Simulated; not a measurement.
# WBa2InO6, a composed functional: a self-consistent calculation at fixed positions

Program: an electronic-structure code (development build), plane waves with its own PAW datasets. The cell is a known structure type with other elements put in, then strained and with its atoms displaced. It was generated, and needn't be a real material.

## Input

Lengths are in Å, energies in eV and positions fractional. Keys for the starting density, mixing and convergence are left out.

```yaml
crystal:
  lattice:
    - [-0.039223, 4.083092, 4.113457]
    - [4.040892, 0.016139, 4.058096]
    - [4.03672, 4.023558, 0.020311]
  atoms:
    - { symbol: W, position: [0.010725, 0.98111, 0.005732] }
    - { symbol: Ba, position: [0.241957, 0.250096, 0.249819] }
    - { symbol: Ba, position: [0.751361, 0.744771, 0.754026] }
    - { symbol: In, position: [0.499919, 0.499461, 0.4937] }
    - { symbol: O, position: [0.770476, 0.224889, 0.221039] }
    - { symbol: O, position: [0.231644, 0.789122, 0.224917] }
    - { symbol: O, position: [0.217479, 0.796329, 0.767276] }
    - { symbol: O, position: [0.767873, 0.233108, 0.776058] }
    - { symbol: O, position: [0.222411, 0.225967, 0.780883] }
    - { symbol: O, position: [0.761042, 0.770306, 0.226088] }
kpoints:
  mp_grid: { grid: [4, 4, 4], shift: [0.5, 0.0, 0.0] }
magnetization:
  spin_polarized: false
scf:
  occupations: { method: fermi_dirac, width: 0.0167 }
  lower_state_search: "off"
hamiltonian:
  pseudopotentials: { kind: paw }
  xc: { exchange: { pbe: 0.43, slater: 0.57 }, correlation: pbe }
basis:
  ecutwfc: 420
```

## Result

- Free energy: -30652.1509 eV per cell, -3065.2151 eV per atom (its zero depends on the PAW datasets)
- Energy extrapolated to zero smearing: -30652.1473 eV per cell
- Valence electrons: 83
- k-points at the start of the run: 32
- Spin: not polarised

Electrons near each atom are the smooth valence density's integral over a sphere (radii in Å: W 1.40, Ba 1.40, In 1.40, O 0.95). The spheres may overlap, only waves up to 11 Å⁻¹ are summed, and the values aren't ionic charges.

| Atom | Electrons |
|---|---|
| W 1 | 14.74 |
| Ba 2 | 7.41 |
| Ba 3 | 7.41 |
| In 4 | 11.66 |
| O 5 | 5.76 |
| O 6 | 5.82 |
| O 7 | 5.87 |
| O 8 | 5.72 |
| O 9 | 5.76 |
| O 10 | 5.75 |

Long-wave Fourier components of the smooth valence density, as its integral over the cell times exp(-iG·r), in electrons:

| h k l | d, Å | Re | Im |
|---|---|---|---|
| 1 0 0 | 4.747 | 4.94 | -0.46 |
| 1 1 1 | 4.686 | 4.13 | -0.31 |
| 0 1 0 | 4.662 | 5.74 | 0.75 |
| 0 0 1 | 4.655 | 5.54 | -0.72 |
| 1 1 0 | 4.075 | 18.6 | -1.51 |
| 0 1 1 | 4.058 | 19.1 | 0.55 |
| 1 0 1 | 4.045 | 18.6 | 0.41 |
| 2 1 1 | 2.898 | 12.2 | 0.45 |
| 1 0 -1 | 2.888 | 12.5 | -0.88 |
| 1 -1 0 | 2.880 | 12.6 | -2.36 |
| 1 2 1 | 2.863 | 12.4 | 0.30 |
| 1 1 2 | 2.850 | 12.2 | 0.97 |
| 0 1 -1 | 2.844 | 12.2 | 0.35 |
| 2 1 0 | 2.475 | -2.42 | -0.51 |

This state isn't known to be the ground state.
